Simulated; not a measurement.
# Tl2Ti2P2S10, PBE: a self-consistent calculation at fixed positions

Program: an electronic-structure code (development build), plane waves with its own PAW datasets. The cell is disordered. It was generated, and needn't be a real material.

## Input

Lengths are in Å, energies in eV and positions fractional. Keys for the starting density, mixing and convergence are left out.

```yaml
crystal:
  lattice:
    - [7.47911, -1.225518, -0.018922]
    - [-0.485752, 6.485943, 1.583897]
    - [0.70124, -1.680875, 8.089003]
  atoms:
    - { symbol: Tl, position: [0.577344, 0.110539, 0.632896] }
    - { symbol: Tl, position: [0.323306, 0.294912, 0.384528] }
    - { symbol: Ti, position: [0.327785, 0.439924, 0.780657] }
    - { symbol: Ti, position: [0.637652, 0.819508, 0.957109] }
    - { symbol: P, position: [0.584813, 0.341993, 0.035515] }
    - { symbol: P, position: [0.141024, 0.982436, 0.67484] }
    - { symbol: S, position: [0.967412, 0.342217, 0.625923] }
    - { symbol: S, position: [0.715603, 0.668523, 0.60698] }
    - { symbol: S, position: [0.166373, 0.517075, 0.128505] }
    - { symbol: S, position: [0.979671, 0.171041, 0.996786] }
    - { symbol: S, position: [0.268852, 0.934333, 0.16504] }
    - { symbol: S, position: [0.917921, 0.031374, 0.413032] }
    - { symbol: S, position: [0.688599, 0.602905, 0.283397] }
    - { symbol: S, position: [0.023052, 0.666029, 0.400803] }
    - { symbol: S, position: [0.609912, 0.055923, 0.272923] }
    - { symbol: S, position: [0.376558, 0.742573, 0.470411] }
kpoints:
  mp_grid: { grid: [3, 3, 3], shift: [0.0, 0.0, 0.0] }
magnetization:
  spin_polarized: false
scf:
  occupations: { method: fermi_dirac }
  lower_state_search: "off"
hamiltonian:
  pseudopotentials: { kind: paw }
  xc: pbe
basis:
  ecutwfc: 420
```

## Result

- Free energy: -38406.5576 eV per cell, -2400.4098 eV per atom (its zero depends on the PAW datasets)
- Energy extrapolated to zero smearing: -38406.2424 eV per cell
- Valence electrons: 120
- k-points at the start of the run: 14
- Spin: not polarised

Electrons near each atom are the smooth valence density's integral over a sphere (radii in Å: Tl 1.40, Ti 1.40, P 1.39, S 1.32). The spheres may overlap, only waves up to 11 Å⁻¹ are summed, and the values aren't ionic charges.

| Atom | Electrons |
|---|---|
| Tl 1 | 11.17 |
| Tl 2 | 11.17 |
| Ti 3 | 10.24 |
| Ti 4 | 10.20 |
| P 5 | 3.87 |
| P 6 | 3.80 |
| S 7 | 4.94 |
| S 8 | 4.95 |
| S 9 | 4.91 |
| S 10 | 4.89 |
| S 11 | 4.91 |
| S 12 | 4.91 |
| S 13 | 4.94 |
| S 14 | 4.88 |
| S 15 | 4.97 |
| S 16 | 4.96 |

Long-wave Fourier components of the smooth valence density, as its integral over the cell times exp(-iG·r), in electrons:

| h k l | d, Å | Re | Im |
|---|---|---|---|
| 0 0 1 | 8.225 | -14.0 | -1.25 |
| 1 0 0 | 7.321 | -16.9 | -3.88 |
| 0 1 0 | 6.506 | 1.51 | -7.18 |
| 1 0 1 | 5.839 | -4.43 | -0.59 |
| 1 -1 0 | 5.550 | 8.80 | 12.8 |
| 0 1 1 | 5.248 | 3.19 | 4.49 |
| 1 0 -1 | 5.161 | 2.59 | 8.59 |
| 0 1 -1 | 4.969 | -5.65 | 7.75 |
| 1 -1 1 | 4.701 | -5.60 | 11.7 |
| 1 -1 -1 | 4.506 | 11.9 | 9.62 |
| 1 1 0 | 4.381 | -13.6 | 12.4 |
| 0 0 2 | 4.112 | 2.44 | 0.53 |
| 1 1 1 | 4.060 | -0.99 | -7.16 |
| 1 0 2 | 3.791 | 9.66 | 8.19 |

This state isn't known to be the ground state.
